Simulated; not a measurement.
# Zn2Er2, a composed functional: a self-consistent calculation at fixed positions

Program: an electronic-structure code (development build), plane waves with its own PAW datasets. The cell is a crystal's, with a point defect. It was generated, and needn't be a real material.

## Input

Lengths are in Å, energies in eV and positions fractional. Keys for the starting density, mixing and convergence are left out.

```yaml
crystal:
  lattice:
    - [7.311301, -0.051922, -0.046719]
    - [-0.025961, 3.618025, -0.023481]
    - [-0.023359, -0.023481, 3.638697]
  atoms:
    - { symbol: Zn, position: [0.239055, 0.510824, 0.552692] }
    - { symbol: Er, position: [0.734694, 0.472136, 0.525025] }
    - { symbol: Er, position: [0.024649, 0.988406, 0.819439] }
    - { symbol: Zn, position: [0.518256, 0.993425, 0.965704] }
kpoints:
  mp_grid: { grid: [3, 5, 5], shift: [0.0, 0.0, 0.5] }
magnetization:
  spin_polarized: false
scf:
  occupations: { method: fermi_dirac }
  lower_state_search: "off"
hamiltonian:
  pseudopotentials: { kind: paw }
  xc:
    exchange: { pbe: { weight: 1.0, kappa: 1.037, mu: 0.2644 } }
    correlation: pbesol
basis:
  ecutwfc: 420
```

## Result

- Free energy: -31020.0176 eV per cell, -7755.0044 eV per atom (its zero depends on the PAW datasets)
- Energy extrapolated to zero smearing: -31019.5206 eV per cell
- Valence electrons: 68
- k-points at the start of the run: 38
- Spin: not polarised

Electrons near each atom are the smooth valence density's integral over a sphere (radii in Å: Zn 1.40, Er 1.40). The spheres may overlap, only waves up to 11 Å⁻¹ are summed, and the values aren't ionic charges.

| Atom | Electrons |
|---|---|
| Zn 1 | 11.21 |
| Er 2 | 20.12 |
| Er 3 | 20.23 |
| Zn 4 | 11.10 |

Long-wave Fourier components of the smooth valence density, as its integral over the cell times exp(-iG·r), in electrons:

| h k l | d, Å | Re | Im |
|---|---|---|---|
| 1 0 0 | 7.310 | 7.67 | 7.09 |
| 2 0 0 | 3.655 | -0.63 | -11.5 |
| 0 0 1 | 3.638 | -8.90 | 22.3 |
| 0 1 0 | 3.618 | 0.20 | -0.63 |
| 1 0 -1 | 3.274 | -3.77 | -18.6 |
| 1 -1 0 | 3.261 | 3.69 | -8.53 |
| 1 0 1 | 3.240 | 1.06 | 5.11 |
| 1 1 0 | 3.224 | 10.4 | -6.40 |
| 2 0 -1 | 2.595 | 27.8 | -8.38 |
| 2 -1 0 | 2.590 | 40.2 | -5.12 |
| 0 1 -1 | 2.582 | 33.7 | -6.50 |
| 2 0 1 | 2.562 | 37.1 | 8.47 |
| 2 1 0 | 2.553 | 39.8 | 0.75 |
| 0 1 1 | 2.549 | 31.9 | 11.3 |

This state isn't known to be the ground state.
